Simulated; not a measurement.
# TbGe2Rh2, PBE: a self-consistent calculation at fixed positions

Program: an electronic-structure code (development build), plane waves with its own PAW datasets. The cell is a known structure type with other elements put in, then strained and with its atoms displaced. It was generated, and needn't be a real material.

## Input

Lengths are in Å, energies in eV and positions fractional. Keys for the starting density, mixing and convergence are left out.

```yaml
crystal:
  lattice:
    - [-0.087635, 4.03712, 0.041062]
    - [4.032337, -0.087635, 0.053139]
    - [1.904889, 1.922613, -5.04152]
  atoms:
    - { symbol: Tb, position: [0.972752, 0.057317, 0.989295] }
    - { symbol: Ge, position: [0.422752, 0.335096, 0.20716] }
    - { symbol: Ge, position: [0.655412, 0.677342, 0.714111] }
    - { symbol: Rh, position: [0.710061, 0.288908, 0.538951] }
    - { symbol: Rh, position: [0.247166, 0.82414, 0.452397] }
kpoints:
  mp_grid: { grid: [5, 5, 4], shift: [0.0, 0.0, 0.0] }
magnetization:
  spin_polarized: false
scf:
  occupations: { method: fermi_dirac }
  lower_state_search: "off"
hamiltonian:
  pseudopotentials: { kind: paw }
  xc: pbe
basis:
  ecutwfc: 420
```

## Result

- Free energy: -31335.6436 eV per cell, -6267.1287 eV per atom (its zero depends on the PAW datasets)
- Energy extrapolated to zero smearing: -31335.2283 eV per cell
- Valence electrons: 81
- k-points at the start of the run: 51
- Spin: not polarised

Electrons near each atom are the smooth valence density's integral over a sphere (radii in Å: Tb 1.40, Ge 1.40, Rh 1.40). The spheres may overlap, only waves up to 11 Å⁻¹ are summed, and the values aren't ionic charges.

| Atom | Electrons |
|---|---|
| Tb 1 | 16.99 |
| Ge 2 | 13.86 |
| Ge 3 | 14.00 |
| Rh 4 | 16.75 |
| Rh 5 | 16.84 |

Long-wave Fourier components of the smooth valence density, as the integral over the cell of the density times exp(-iG·r), in electrons:

| h k l | d, Å | Re | Im |
|---|---|---|---|
| 0 0 1 | 5.086 | -11.6 | 0.42 |
| 0 1 0 | 3.781 | 5.06 | -5.42 |
| 1 0 0 | 3.777 | -5.25 | 5.87 |
| 1 0 1 | 3.723 | -5.55 | 2.56 |
| 0 1 1 | 3.711 | -2.06 | -9.17 |
| 1 -1 0 | 2.915 | 8.83 | -7.85 |
| 1 1 1 | 2.790 | 9.05 | 1.91 |
| 0 1 -1 | 2.630 | 17.8 | -6.04 |
| 1 0 -1 | 2.623 | 27.7 | -3.58 |
| 1 0 2 | 2.569 | 29.5 | 7.61 |
| 0 1 2 | 2.560 | 9.34 | 3.40 |
| 0 0 2 | 2.543 | 10.1 | -6.16 |
| 1 -1 1 | 2.534 | 18.0 | 14.2 |
| 1 -1 -1 | 2.525 | 30.1 | 9.58 |

This state isn't known to be the ground state. Spin polarisation was switched off, and a magnetic state may lie much lower.
